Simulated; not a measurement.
# BeSe, a composed functional: a self-consistent calculation at fixed positions

Program: an electronic-structure code (development build), plane waves with its own PAW datasets. The cell is a known structure type with other elements put in, at an estimated volume. It was generated, and needn't be a real material.

## Input

Lengths are in Å, energies in eV and positions fractional. Keys for the starting density, mixing and convergence are left out.

```yaml
crystal:
  lattice:
    - [0.0, 2.521226, 2.521226]
    - [2.521226, 0.0, 2.521226]
    - [2.521226, 2.521226, 0.0]
  atoms:
    - { symbol: Be, position: [0.0, 0.0, 0.0] }
    - { symbol: Se, position: [0.25, 0.25, 0.25] }
kpoints:
  mp_grid: { grid: [4, 4, 4], shift: [0, 0, 0] }
magnetization:
  spin_polarized: false
scf:
  occupations: { method: fermi_dirac }
hamiltonian:
  pseudopotentials: { kind: paw }
  xc: { exchange: pbe, correlation: pbe, exx: { coeff: 0.379 } }
basis:
  ecutwfc: 420
```

## Result

The hybrid ran on the mesh above. Its free energy and density were then corrected to a 6×6×6 mesh, by adding the change that a PBE run showed between the two meshes.

- Free energy: -5566.1365 eV per cell, -2783.0683 eV per atom (its zero depends on the PAW datasets)
- Valence electrons: 18
- k-points at the start of the run: 8
- Spin: not polarised

Electrons near each atom are the smooth valence density's integral over a sphere (radii in Å: Be 1.31, Se 1.40). The spheres may overlap, only waves up to 11 Å⁻¹ are summed, and the values aren't ionic charges.

| Atom | Electrons |
|---|---|
| Be 1 | 2.32 |
| Se 2 | 15.39 |

Long-wave Fourier components of the smooth valence density, as its integral over the cell times exp(-iG·r), in electrons:

| h k l | d, Å | Re | Im |
|---|---|---|---|
| 0 0 1 | 2.911 | 0.52 | -10.7 |
| 0 1 0 | 2.911 | 0.52 | -10.7 |
| 1 0 0 | 2.911 | 0.52 | -10.7 |
| 1 1 1 | 2.911 | 0.52 | 10.7 |
| 0 1 1 | 2.521 | -9.32 | 0.00 |
| 1 0 1 | 2.521 | -9.32 | 0.00 |
| 1 1 0 | 2.521 | -9.32 | 0.00 |
| 0 1 -1 | 1.783 | 6.85 | 0.00 |
| 1 0 -1 | 1.783 | 6.85 | 0.00 |
| 1 1 2 | 1.783 | 6.85 | 0.00 |
| 1 2 1 | 1.783 | 6.85 | 0.00 |
| 1 -1 0 | 1.783 | 6.85 | 0.00 |
| 2 1 1 | 1.783 | 6.85 | 0.00 |
| 0 1 2 | 1.520 | -0.12 | 5.64 |

This state isn't known to be the ground state.
